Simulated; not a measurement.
# B3BiO6, PBEsol with spin-orbit coupling: a self-consistent calculation at fixed positions

Program: an electronic-structure code (development build), plane waves with its own PAW datasets. The cell is strained, with displaced atoms. It was generated, and needn't be a real material.

## Input

Lengths are in Å, energies in eV and positions fractional. Keys for the starting density, mixing and convergence are left out.

```yaml
crystal:
  lattice:
    - [3.560443, 2.344355, 0.058182]
    - [3.739034, -2.598882, -0.017184]
    - [1.761391, -0.157283, -6.303937]
  atoms:
    - { symbol: B, position: [0.695014, 0.299236, 0.498163] }
    - { symbol: B, position: [0.32323, 0.212159, 0.291216] }
    - { symbol: B, position: [0.810151, 0.70541, 0.677121] }
    - { symbol: Bi, position: [0.001639, 0.018958, 0.002308] }
    - { symbol: O, position: [0.384668, 0.362458, 0.482703] }
    - { symbol: O, position: [0.725607, 0.615295, 0.515811] }
    - { symbol: O, position: [0.50859, 0.070073, 0.113707] }
    - { symbol: O, position: [0.860653, 0.556573, 0.890735] }
    - { symbol: O, position: [0.813913, 0.032229, 0.685685] }
    - { symbol: O, position: [0.972882, 0.226439, 0.290441] }
kpoints:
  mp_grid: { grid: [5, 4, 3], shift: [0.0, 0.0, 0.0] }
magnetization:
  noncollinear: true
  spin_orbit: true
scf:
  occupations: { method: gaussian, width: 0.0452 }
hamiltonian:
  pseudopotentials: { kind: paw_fr }
  xc: pbesol
basis:
  ecutwfc: 420
```

## Result

- Free energy: -16109.0668 eV per cell, -1610.9067 eV per atom (its zero depends on the PAW datasets)
- Energy extrapolated to zero smearing: -16109.0668 eV per cell
- Valence electrons: 60
- k-points at the start of the run: 31
- Spin: spinor wavefunctions, with every site's spin moment under 0.01 μB

Electrons near each atom are the smooth valence density's integral over a sphere (radii in Å: B 1.15, Bi 1.40, O 0.95). The spheres may overlap, only waves up to 11 Å⁻¹ are summed, and the values aren't ionic charges.

| Atom | Electrons |
|---|---|
| B 1 | 5.21 |
| B 2 | 3.93 |
| B 3 | 4.67 |
| Bi 4 | 12.82 |
| O 5 | 5.94 |
| O 6 | 5.93 |
| O 7 | 5.85 |
| O 8 | 5.76 |
| O 9 | 5.86 |
| O 10 | 5.84 |

Long-wave Fourier components of the smooth valence density, as the integral over the cell of the density times exp(-iG·r), in electrons:

| h k l | d, Å | Re | Im |
|---|---|---|---|
| 0 0 1 | 6.311 | 2.26 | -0.75 |
| 0 1 0 | 4.157 | 7.89 | -9.83 |
| 1 0 0 | 3.928 | 9.76 | 12.9 |
| 0 1 1 | 3.802 | 4.83 | -1.12 |
| 1 0 1 | 3.534 | 1.91 | 1.36 |
| 1 1 0 | 3.516 | 0.61 | -0.72 |
| 1 1 1 | 3.483 | -0.84 | -1.84 |
| 0 1 -1 | 3.215 | 22.0 | 4.51 |
| 1 0 -1 | 3.167 | 17.8 | -5.28 |
| 0 0 2 | 3.156 | 11.2 | -1.61 |
| 1 1 -1 | 2.778 | 5.81 | -2.99 |
| 0 1 2 | 2.766 | -2.10 | -7.90 |
| 1 1 2 | 2.731 | 9.78 | 0.10 |
| 1 0 2 | 2.621 | 0.25 | 5.80 |

This state isn't known to be the ground state.
